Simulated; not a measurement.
# NdF3Zn, a composed functional: a self-consistent calculation at fixed positions

Program: an electronic-structure code (development build), plane waves with its own PAW datasets. The cell is a known structure type with other elements put in, then strained and with its atoms displaced. It was generated, and needn't be a real material.

## Input

Lengths are in Å, energies in eV and positions fractional. Keys for the starting density, mixing and convergence are left out.

```yaml
crystal:
  lattice:
    - [4.083483, -0.020554, -0.036782]
    - [-0.020554, 4.057791, 0.052322]
    - [-0.036782, 0.052322, 3.968149]
  atoms:
    - { symbol: Nd, position: [0.99595, 0.978984, 0.038365] }
    - { symbol: F, position: [0.556265, 0.552092, 0.015586] }
    - { symbol: F, position: [0.97342, 0.5301, 0.553302] }
    - { symbol: F, position: [0.521745, 0.004322, 0.485006] }
    - { symbol: Zn, position: [0.514374, 0.477699, 0.47359] }
kpoints:
  mp_grid: { grid: [5, 5, 5], shift: [0.5, 0.0, 0.0] }
magnetization:
  spin_polarized: false
scf:
  occupations: { method: fermi_dirac, width: 0.0166 }
  lower_state_search: standard
hamiltonian:
  pseudopotentials: { kind: paw }
  xc: { exchange: r2scan, correlation: pbe }
basis:
  ecutwfc: 500
```

## Result

- Free energy: -13098.1371 eV per cell, -2619.6274 eV per atom (its zero depends on the PAW datasets)
- Energy extrapolated to zero smearing: -13098.1257 eV per cell
- Valence electrons: 47
- k-points at the start of the run: 63
- Spin: not polarised

Electrons near each atom are the smooth valence density's integral over a sphere (radii in Å: Nd 1.40, F 0.96, Zn 1.40). The spheres may overlap, only waves up to 11 Å⁻¹ are summed, and the values aren't ionic charges.

| Atom | Electrons |
|---|---|
| Nd 1 | 11.61 |
| F 2 | 6.81 |
| F 3 | 6.78 |
| F 4 | 6.79 |
| Zn 5 | 12.03 |

Long-wave Fourier components of the smooth valence density, as its integral over the cell times exp(-iG·r), in electrons:

| h k l | d, Å | Re | Im |
|---|---|---|---|
| 1 0 0 | 4.083 | -6.36 | 5.02 |
| 0 1 0 | 4.057 | -6.38 | 2.78 |
| 0 0 1 | 3.967 | -6.65 | -2.87 |
| 1 -1 0 | 2.892 | 9.47 | -3.96 |
| 0 1 1 | 2.874 | 8.56 | 1.00 |
| 1 0 -1 | 2.871 | 9.44 | -2.80 |
| 1 1 0 | 2.864 | 7.95 | -0.90 |
| 1 0 1 | 2.820 | 9.44 | 2.25 |
| 0 1 -1 | 2.800 | 8.68 | 4.61 |
| 1 -1 -1 | 2.372 | 10.8 | 5.89 |
| 1 1 1 | 2.328 | 9.77 | -7.12 |
| 1 1 -1 | 2.316 | 9.69 | 0.29 |
| 1 -1 1 | 2.303 | 10.8 | -1.62 |
| 2 0 0 | 2.041 | 21.0 | -3.50 |

This state isn't known to be the ground state.
